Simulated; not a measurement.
# Sb4In4, PBE with spin-orbit coupling: a self-consistent calculation at fixed positions

Program: an electronic-structure code (development build), plane waves with its own PAW datasets. The cell is a crystal's, with a point defect. It was generated, and needn't be a real material.

## Input

Lengths are in Å, energies in eV and positions fractional. Keys for the starting density, mixing and convergence are left out.

```yaml
crystal:
  lattice:
    - [-3.226356, 6.406012, 3.193284]
    - [3.206221, -3.202012, 6.364446]
    - [3.172132, 3.1743, 0.003188]
  atoms:
    - { symbol: Sb, position: [0.025283, 0.003631, 0.96805] }
    - { symbol: In, position: [0.004767, 0.480403, 0.516894] }
    - { symbol: In, position: [0.499213, 0.752574, 0.73468] }
    - { symbol: In, position: [0.506701, 0.248786, 0.249026] }
    - { symbol: Sb, position: [0.121357, 0.195371, 0.426363] }
    - { symbol: Sb, position: [0.117585, 0.680422, 0.96297] }
    - { symbol: In, position: [0.633532, 0.946945, 0.158285] }
    - { symbol: Sb, position: [0.645815, 0.427315, 0.657086] }
kpoints:
  mp_grid: { grid: [3, 3, 4], shift: [0.0, 0.5, 0.0] }
magnetization:
  noncollinear: true
  spin_orbit: true
scf:
  occupations: { method: fermi_dirac }
hamiltonian:
  pseudopotentials: { kind: paw_fr }
  xc: pbe
basis:
  ecutwfc: 420
```

## Result

- Free energy: -48344.8274 eV per cell, -6043.1034 eV per atom (its zero depends on the PAW datasets)
- Energy extrapolated to zero smearing: -48344.7750 eV per cell
- Valence electrons: 112
- k-points at the start of the run: 19
- Spin: spinor wavefunctions, with every site's spin moment under 0.01 μB

Electrons near each atom are the smooth valence density's integral over a sphere (radii in Å: Sb 1.40, In 1.40). The spheres may overlap, only waves up to 11 Å⁻¹ are summed, and the values aren't ionic charges.

| Atom | Electrons |
|---|---|
| Sb 1 | 13.22 |
| In 2 | 11.69 |
| In 3 | 11.50 |
| In 4 | 11.59 |
| Sb 5 | 13.31 |
| Sb 6 | 13.23 |
| In 7 | 11.55 |
| Sb 8 | 13.26 |

Long-wave Fourier components of the smooth valence density, as its integral over the cell times exp(-iG·r), in electrons:

| h k l | d, Å | Re | Im |
|---|---|---|---|
| 0 1 0 | 7.686 | -0.09 | -4.36 |
| 1 0 0 | 7.399 | 5.20 | -0.97 |
| 1 -1 0 | 5.884 | -1.21 | -1.60 |
| 1 1 0 | 4.908 | 2.10 | -2.94 |
| 1 0 1 | 4.296 | 0.90 | -1.63 |
| 0 0 1 | 4.293 | 0.49 | 2.08 |
| 0 2 0 | 3.843 | -0.17 | 0.98 |
| 0 1 1 | 3.835 | 3.46 | 5.86 |
| 1 -1 1 | 3.834 | -1.05 | -2.01 |
| 2 0 0 | 3.700 | 34.1 | -43.9 |
| 1 -2 0 | 3.692 | 37.7 | 35.8 |
| 1 1 1 | 3.671 | 35.0 | 40.2 |
| 0 1 -1 | 3.666 | 38.7 | 37.9 |
| 2 -1 0 | 3.595 | 5.31 | -1.13 |

This state isn't known to be the ground state.
